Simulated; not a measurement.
# Ga4Cl12, LDA: a self-consistent calculation at fixed positions

Program: an electronic-structure code (development build), plane waves with its own PAW datasets. The cell is a known structure type with other elements put in, then strained and with its atoms displaced. It was generated, and needn't be a real material.

## Input

Lengths are in Å, energies in eV and positions fractional. Keys for the starting density, mixing and convergence are left out.

```yaml
crystal:
  lattice:
    - [9.381324, -0.171262, -0.147783]
    - [-0.20481, 10.579104, -0.018587]
    - [-0.067012, -0.007048, 4.104722]
  atoms:
    - { symbol: Ga, position: [0.300823, 0.28708, 0.486178] }
    - { symbol: Ga, position: [0.19953, 0.712881, 0.989475] }
    - { symbol: Ga, position: [0.796873, 0.21187, 0.50977] }
    - { symbol: Ga, position: [0.699497, 0.785463, 0.016476] }
    - { symbol: Cl, position: [0.297273, 0.124827, 0.240786] }
    - { symbol: Cl, position: [0.206856, 0.877373, 0.727896] }
    - { symbol: Cl, position: [0.795796, 0.376537, 0.76497] }
    - { symbol: Cl, position: [0.70348, 0.620754, 0.267759] }
    - { symbol: Cl, position: [0.132844, 0.376535, 0.240282] }
    - { symbol: Cl, position: [0.366792, 0.620914, 0.746438] }
    - { symbol: Cl, position: [0.635198, 0.120416, 0.759125] }
    - { symbol: Cl, position: [0.86783, 0.878179, 0.255927] }
    - { symbol: Cl, position: [0.473458, 0.367189, 0.257144] }
    - { symbol: Cl, position: [0.020826, 0.632394, 0.74598] }
    - { symbol: Cl, position: [0.9777, 0.130716, 0.754004] }
    - { symbol: Cl, position: [0.521633, 0.869986, 0.244113] }
kpoints:
  mp_grid: { grid: [2, 2, 5], shift: [0.0, 0.0, 0.0] }
magnetization:
  spin_polarized: false
scf:
  occupations: { method: fermi_dirac }
  lower_state_search: "off"
hamiltonian:
  pseudopotentials: { kind: paw }
  xc: lda
basis:
  ecutwfc: 420
```

## Result

- Free energy: -27365.4242 eV per cell, -1710.3390 eV per atom (its zero depends on the PAW datasets)
- Energy extrapolated to zero smearing: -27365.4221 eV per cell
- Valence electrons: 136
- k-points at the start of the run: 12
- Spin: not polarised

Electrons near each atom are the smooth valence density's integral over a sphere (radii in Å: Ga 1.40, Cl 1.28). The spheres may overlap, only waves up to 11 Å⁻¹ are summed, and the values aren't ionic charges.

| Atom | Electrons |
|---|---|
| Ga 1 | 12.76 |
| Ga 2 | 12.54 |
| Ga 3 | 12.59 |
| Ga 4 | 12.62 |
| Cl 5 | 6.33 |
| Cl 6 | 6.26 |
| Cl 7 | 6.28 |
| Cl 8 | 6.28 |
| Cl 9 | 6.22 |
| Cl 10 | 6.19 |
| Cl 11 | 6.25 |
| Cl 12 | 6.26 |
| Cl 13 | 6.27 |
| Cl 14 | 6.24 |
| Cl 15 | 6.19 |
| Cl 16 | 6.18 |

Long-wave Fourier components of the smooth valence density, as its integral over the cell times exp(-iG·r), in electrons:

| h k l | d, Å | Re | Im |
|---|---|---|---|
| 0 1 0 | 10.573 | 0.06 | -0.17 |
| 1 0 0 | 9.373 | -0.34 | -0.05 |
| 1 -1 0 | 7.149 | 0.05 | 8.79 |
| 1 1 0 | 6.886 | -0.10 | 9.23 |
| 0 2 0 | 5.287 | -39.9 | -0.31 |
| 2 0 0 | 4.686 | -34.2 | 0.26 |
| 1 -2 0 | 4.681 | -0.55 | 6.87 |
| 1 2 0 | 4.532 | 0.68 | -6.29 |
| 2 -1 0 | 4.345 | -21.6 | -0.48 |
| 2 1 0 | 4.226 | 21.5 | 0.33 |
| 0 0 1 | 4.103 | -0.27 | -0.65 |
| 0 1 -1 | 3.831 | 0.06 | 37.2 |
| 0 1 1 | 3.820 | -0.11 | 37.2 |
| 1 0 -1 | 3.804 | 0.33 | -12.0 |

This state isn't known to be the ground state.
